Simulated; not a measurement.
# ZnPtC6N6, a composed functional: a self-consistent calculation at fixed positions

Program: an electronic-structure code (development build), plane waves with its own PAW datasets. The cell is strained, with displaced atoms. It was generated, and needn't be a real material.

## Input

Lengths are in Å, energies in eV and positions fractional. Keys for the starting density, mixing and convergence are left out.

```yaml
crystal:
  lattice:
    - [0.10527083, 5.26030424, 5.31897814]
    - [5.17716135, 0.11112031, 5.31312866]
    - [5.22762248, 5.3049159, 0.06065918]
  atoms:
    - { symbol: Zn, position: [0.49169355, 0.50841361, 0.49755238] }
    - { symbol: Pt, position: [0.99785553, 0.99465195, 0.00648487] }
    - { symbol: C, position: [0.19486988, 0.1937058, 0.80931561] }
    - { symbol: C, position: [0.80242991, 0.81597195, 0.19639171] }
    - { symbol: C, position: [0.81369455, 0.18831375, 0.18741637] }
    - { symbol: C, position: [0.1845054, 0.80242239, 0.8038045] }
    - { symbol: C, position: [0.18730058, 0.80933103, 0.19908321] }
    - { symbol: C, position: [0.80851774, 0.17431921, 0.81839464] }
    - { symbol: "N", position: [0.30067762, 0.30167014, 0.69525983] }
    - { symbol: "N", position: [0.70326579, 0.69195434, 0.30877149] }
    - { symbol: "N", position: [0.70164422, 0.30111361, 0.28817003] }
    - { symbol: "N", position: [0.28935481, 0.6979824, 0.71712379] }
    - { symbol: "N", position: [0.29033437, 0.70976822, 0.3040878] }
    - { symbol: "N", position: [0.70699971, 0.29993757, 0.69962088] }
kpoints:
  mp_grid: { grid: [3, 3, 3], shift: [0.0, 0.5, 0.0] }
magnetization:
  spin_polarized: false
scf:
  occupations: { method: fermi_dirac }
  lower_state_search: "off"
hamiltonian:
  pseudopotentials: { kind: paw }
  xc: { exchange: r2scan, correlation: pbe }
basis:
  ecutwfc: 500
```

## Result

- Free energy: -19672.1002 eV per cell, -1405.1500 eV per atom (its zero depends on the PAW datasets)
- Energy extrapolated to zero smearing: -19672.1002 eV per cell
- Valence electrons: 84
- k-points at the start of the run: 14
- Spin: not polarised

Electrons near each atom are the smooth valence density's integral over a sphere (radii in Å: Zn 1.40, Pt 1.40, C 1.06, N 1.02). The spheres may overlap, only waves up to 11 Å⁻¹ are summed, and the values aren't ionic charges.

| Atom | Electrons |
|---|---|
| Zn 1 | 11.49 |
| Pt 2 | 17.91 |
| C 3 | 4.75 |
| C 4 | 4.62 |
| C 5 | 5.02 |
| C 6 | 5.44 |
| C 7 | 5.00 |
| C 8 | 4.74 |
| N 9 | 5.43 |
| N 10 | 5.29 |
| N 11 | 5.51 |
| N 12 | 5.84 |
| N 13 | 5.55 |
| N 14 | 5.35 |

Long-wave Fourier components of the smooth valence density, as its integral over the cell times exp(-iG·r), in electrons:

| h k l | d, Å | Re | Im |
|---|---|---|---|
| 1 1 1 | 6.135 | 3.80 | 0.08 |
| 0 0 1 | 6.042 | 3.94 | -0.77 |
| 1 0 0 | 5.970 | 4.68 | -0.35 |
| 0 1 0 | 5.962 | 3.96 | 1.22 |
| 1 1 0 | 5.285 | 44.1 | 1.46 |
| 1 0 1 | 5.225 | 43.7 | 0.53 |
| 0 1 1 | 5.148 | 43.2 | -1.28 |
| 2 1 1 | 3.739 | 14.0 | 1.90 |
| 1 1 2 | 3.723 | 13.5 | -0.48 |
| 1 2 1 | 3.707 | 14.1 | -0.35 |
| 0 1 -1 | 3.693 | 15.0 | 0.06 |
| 1 0 -1 | 3.669 | 13.9 | 1.21 |
| 1 -1 0 | 3.613 | 13.9 | 0.47 |
| 2 2 1 | 3.205 | 2.64 | 1.04 |

This state isn't known to be the ground state.
